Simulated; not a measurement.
# O12K4, a composed functional: a self-consistent calculation at fixed positions

Program: an electronic-structure code (development build), plane waves with its own PAW datasets. The cell matches entry 1518207 of the Crystallography Open Database, at 1.048 times its volume per atom.

## Input

Lengths are in Å, energies in eV and positions fractional. Keys for the starting density, mixing and convergence are left out.

```yaml
crystal:
  lattice:
    - [-4.38596243, 4.38596243, 3.62657812]
    - [4.38596243, -4.38596243, 3.62657812]
    - [4.38596243, 4.38596243, -3.62657812]
  atoms:
    - { symbol: O, position: [0.2193, 0.2807, 0.5] }
    - { symbol: O, position: [0.2807, 0.7807, 0.0614] }
    - { symbol: O, position: [0.7807, 0.7193, 0.5] }
    - { symbol: O, position: [0.7193, 0.2193, 0.9386] }
    - { symbol: O, position: [0.0667, 0.2489, 0.3156] }
    - { symbol: O, position: [0.2489, 0.9333, 0.1822] }
    - { symbol: O, position: [0.9333, 0.7511, 0.6844] }
    - { symbol: O, position: [0.7511, 0.0667, 0.8178] }
    - { symbol: O, position: [0.4333, 0.7489, 0.1822] }
    - { symbol: O, position: [0.2511, 0.4333, 0.6844] }
    - { symbol: O, position: [0.5667, 0.2511, 0.8178] }
    - { symbol: O, position: [0.7489, 0.5667, 0.3156] }
    - { symbol: K, position: [0.25, 0.25, 0.0] }
    - { symbol: K, position: [0.75, 0.75, 0.0] }
    - { symbol: K, position: [0.75, 0.25, 0.5] }
    - { symbol: K, position: [0.25, 0.75, 0.5] }
kpoints:
  mp_grid: { grid: [3, 3, 3], shift: [0.0, 0.0, 0.0] }
magnetization:
  spin_polarized: false
scf:
  occupations: { method: gaussian, width: 0.0174 }
  lower_state_search: "off"
hamiltonian:
  pseudopotentials: { kind: paw }
  xc: { exchange: rpbe, correlation: pbe }
basis:
  ecutwfc: 420
```

## Result

- Free energy: -12979.2703 eV per cell, -811.2044 eV per atom (its zero depends on the PAW datasets)
- Energy extrapolated to zero smearing: -12979.2637 eV per cell
- Valence electrons: 108
- k-points at the start of the run: 6
- Spin: not polarised

Electrons near each atom are the smooth valence density's integral over a sphere (radii in Å: O 0.95, K 1.40). The spheres may overlap, only waves up to 11 Å⁻¹ are summed, and the values aren't ionic charges.

| Atom | Electrons |
|---|---|
| O 1 | 5.88 |
| O 2 | 5.88 |
| O 3 | 5.88 |
| O 4 | 5.88 |
| O 5 | 5.72 |
| O 6 | 5.72 |
| O 7 | 5.72 |
| O 8 | 5.72 |
| O 9 | 5.72 |
| O 10 | 5.72 |
| O 11 | 5.72 |
| O 12 | 5.72 |
| K 13 | 7.83 |
| K 14 | 7.83 |
| K 15 | 7.83 |
| K 16 | 7.83 |

Long-wave Fourier components of the smooth valence density, as its integral over the cell times exp(-iG·r), in electrons:

| h k l | d, Å | Re | Im |
|---|---|---|---|
| 0 0 1 | 6.203 | -0.46 | 0.00 |
| 1 -1 0 | 6.203 | -0.46 | 0.00 |
| 1 -1 1 | 4.386 | 0.99 | 0.00 |
| 1 -1 -1 | 4.386 | 0.99 | 0.00 |
| 1 1 -1 | 3.627 | 34.1 | 0.00 |
| 2 -1 -1 | 3.451 | -20.4 | 0.00 |
| 0 1 1 | 3.451 | 20.4 | 0.00 |
| 0 1 -2 | 3.451 | -20.4 | 0.00 |
| 1 0 1 | 3.451 | -20.4 | 0.00 |
| 1 0 -2 | 3.451 | 20.4 | 0.00 |
| 1 -2 0 | 3.451 | -20.4 | 0.00 |
| 1 -2 1 | 3.451 | 20.4 | 0.00 |
| 2 -1 0 | 3.451 | 20.4 | 0.00 |
| 0 2 -1 | 3.131 | -0.39 | 0.00 |

This state isn't known to be the ground state.
